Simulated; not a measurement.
# Be4O4, a composed functional: a self-consistent calculation at fixed positions

Program: an electronic-structure code (development build), plane waves with its own PAW datasets. The cell is strained, with displaced atoms. It was generated, and needn't be a real material.

## Input

Lengths are in Å, energies in eV and positions fractional. Keys for the starting density, mixing and convergence are left out.

```yaml
crystal:
  lattice:
    - [3.898519, 2.313563, -0.025973]
    - [-1.294355, 2.304641, -0.02098]
    - [-0.004053, -0.041669, 4.214385]
  atoms:
    - { symbol: Be, position: [0.142765, 0.545543, 0.005449] }
    - { symbol: Be, position: [0.651948, 0.033261, 0.001698] }
    - { symbol: Be, position: [0.327417, 0.979217, 0.518027] }
    - { symbol: Be, position: [0.840548, 0.46529, 0.488207] }
    - { symbol: O, position: [0.216607, 0.486566, 0.382185] }
    - { symbol: O, position: [0.699964, 0.00535, 0.378138] }
    - { symbol: O, position: [0.291892, 0.994655, 0.854991] }
    - { symbol: O, position: [0.866253, 0.497227, 0.872289] }
kpoints:
  mp_grid: { grid: [4, 7, 4], shift: [0.5, 0.0, 0.0] }
magnetization:
  spin_polarized: false
scf:
  occupations: { method: methfessel_paxton, width: 0.0188 }
  lower_state_search: "off"
hamiltonian:
  pseudopotentials: { kind: paw }
  xc: { exchange: b88, correlation: lda }
basis:
  ecutwfc: 420
```

## Result

- Free energy: -2701.3523 eV per cell, -337.6690 eV per atom (its zero depends on the PAW datasets)
- Energy extrapolated to zero smearing: -2701.3523 eV per cell
- Valence electrons: 32
- k-points at the start of the run: 56
- Spin: not polarised

Electrons near each atom are the smooth valence density's integral over a sphere (radii in Å: Be 1.31, O 0.95). The spheres may overlap, only waves up to 11 Å⁻¹ are summed, and the values aren't ionic charges.

| Atom | Electrons |
|---|---|
| Be 1 | 6.11 |
| Be 2 | 3.89 |
| Be 3 | 6.03 |
| Be 4 | 5.15 |
| O 5 | 6.07 |
| O 6 | 6.06 |
| O 7 | 6.09 |
| O 8 | 6.08 |

Long-wave Fourier components of the smooth valence density, as the integral over the cell of the density times exp(-iG·r), in electrons:

| h k l | d, Å | Re | Im |
|---|---|---|---|
| 1 0 0 | 4.532 | 1.82 | -1.42 |
| 0 0 1 | 4.214 | -0.81 | 0.76 |
| 1 0 -1 | 3.103 | 0.61 | -1.72 |
| 1 0 1 | 3.069 | 2.92 | 1.43 |
| 0 1 0 | 2.642 | 0.00 | -0.42 |
| 1 1 0 | 2.307 | -5.80 | 0.68 |
| 2 0 0 | 2.266 | -10.4 | 1.89 |
| 1 -1 0 | 2.259 | -6.00 | 0.83 |
| 0 1 -1 | 2.255 | 0.08 | 0.17 |
| 0 1 1 | 2.223 | -0.66 | 0.63 |
| 0 0 2 | 2.107 | 0.14 | 13.4 |
| 1 1 -1 | 2.040 | -9.20 | -6.80 |
| 1 1 1 | 2.007 | 7.75 | -8.39 |
| 2 0 -1 | 2.005 | 7.88 | 3.68 |

This state isn't known to be the ground state.
